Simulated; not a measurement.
# Pb2W2O8, r2SCAN: a self-consistent calculation at fixed positions

Program: an electronic-structure code (development build), plane waves with its own PAW datasets. The cell is disordered. It was generated, and needn't be a real material.

## Input

Lengths are in Å, energies in eV and positions fractional. Keys for the starting density, mixing and convergence are left out.

```yaml
crystal:
  lattice:
    - [6.188841, -0.089589, 0.262483]
    - [1.959907, 5.137047, 0.918863]
    - [0.481712, 0.607063, 5.86776]
  atoms:
    - { symbol: Pb, position: [0.399766, 0.780656, 0.770693] }
    - { symbol: Pb, position: [0.360798, 0.315444, 0.186153] }
    - { symbol: W, position: [0.844489, 0.270123, 0.91873] }
    - { symbol: W, position: [0.645542, 0.706165, 0.238176] }
    - { symbol: O, position: [0.991024, 0.937152, 0.65714] }
    - { symbol: O, position: [0.101213, 0.351516, 0.539911] }
    - { symbol: O, position: [0.300226, 0.570908, 0.491591] }
    - { symbol: O, position: [0.661814, 0.045964, 0.598564] }
    - { symbol: O, position: [0.059135, 0.737636, 0.25533] }
    - { symbol: O, position: [0.865878, 0.196717, 0.370346] }
    - { symbol: O, position: [0.002237, 0.646542, 0.940646] }
    - { symbol: O, position: [0.88018, 0.683725, 0.586178] }
kpoints:
  mp_grid: { grid: [3, 4, 3], shift: [0.5, 0.5, 0.0] }
magnetization:
  spin_polarized: false
scf:
  occupations: { method: fermi_dirac }
  lower_state_search: "off"
hamiltonian:
  pseudopotentials: { kind: paw }
  xc: r2scan
basis:
  ecutwfc: 500
```

## Result

- Free energy: -49146.7328 eV per cell, -4095.5611 eV per atom (its zero depends on the PAW datasets)
- Energy extrapolated to zero smearing: -49146.5631 eV per cell
- Valence electrons: 104
- k-points at the start of the run: 18
- Spin: not polarised

Electrons near each atom are the smooth valence density's integral over a sphere (radii in Å: Pb 1.40, W 1.40, O 0.95). The spheres may overlap, only waves up to 11 Å⁻¹ are summed, and the values aren't ionic charges.

| Atom | Electrons |
|---|---|
| Pb 1 | 11.86 |
| Pb 2 | 11.84 |
| W 3 | 11.61 |
| W 4 | 11.67 |
| O 5 | 5.31 |
| O 6 | 5.33 |
| O 7 | 5.35 |
| O 8 | 5.32 |
| O 9 | 5.30 |
| O 10 | 5.29 |
| O 11 | 5.35 |
| O 12 | 5.27 |

Long-wave Fourier components of the smooth valence density, as the integral over the cell of the density times exp(-iG·r), in electrons:

| h k l | d, Å | Re | Im |
|---|---|---|---|
| 1 0 0 | 5.813 | 6.50 | 5.20 |
| 0 0 1 | 5.669 | -5.30 | -0.80 |
| 0 1 0 | 5.049 | -8.53 | 8.37 |
| 1 1 0 | 4.632 | 1.76 | 3.88 |
| 0 1 1 | 4.385 | -9.78 | 5.67 |
| 1 1 1 | 4.158 | 11.2 | 2.39 |
| 1 0 1 | 4.111 | -3.68 | 8.93 |
| 1 0 -1 | 4.008 | -2.56 | -3.99 |
| 0 1 -1 | 3.358 | 1.77 | -12.9 |
| 1 -1 0 | 3.314 | -3.18 | 12.3 |
| 1 1 -1 | 3.201 | -5.37 | -14.6 |
| 1 -1 -1 | 3.081 | 0.78 | 7.91 |
| 2 1 0 | 2.973 | 13.4 | 7.48 |
| 2 0 0 | 2.906 | 3.97 | 13.8 |

This state isn't known to be the ground state.
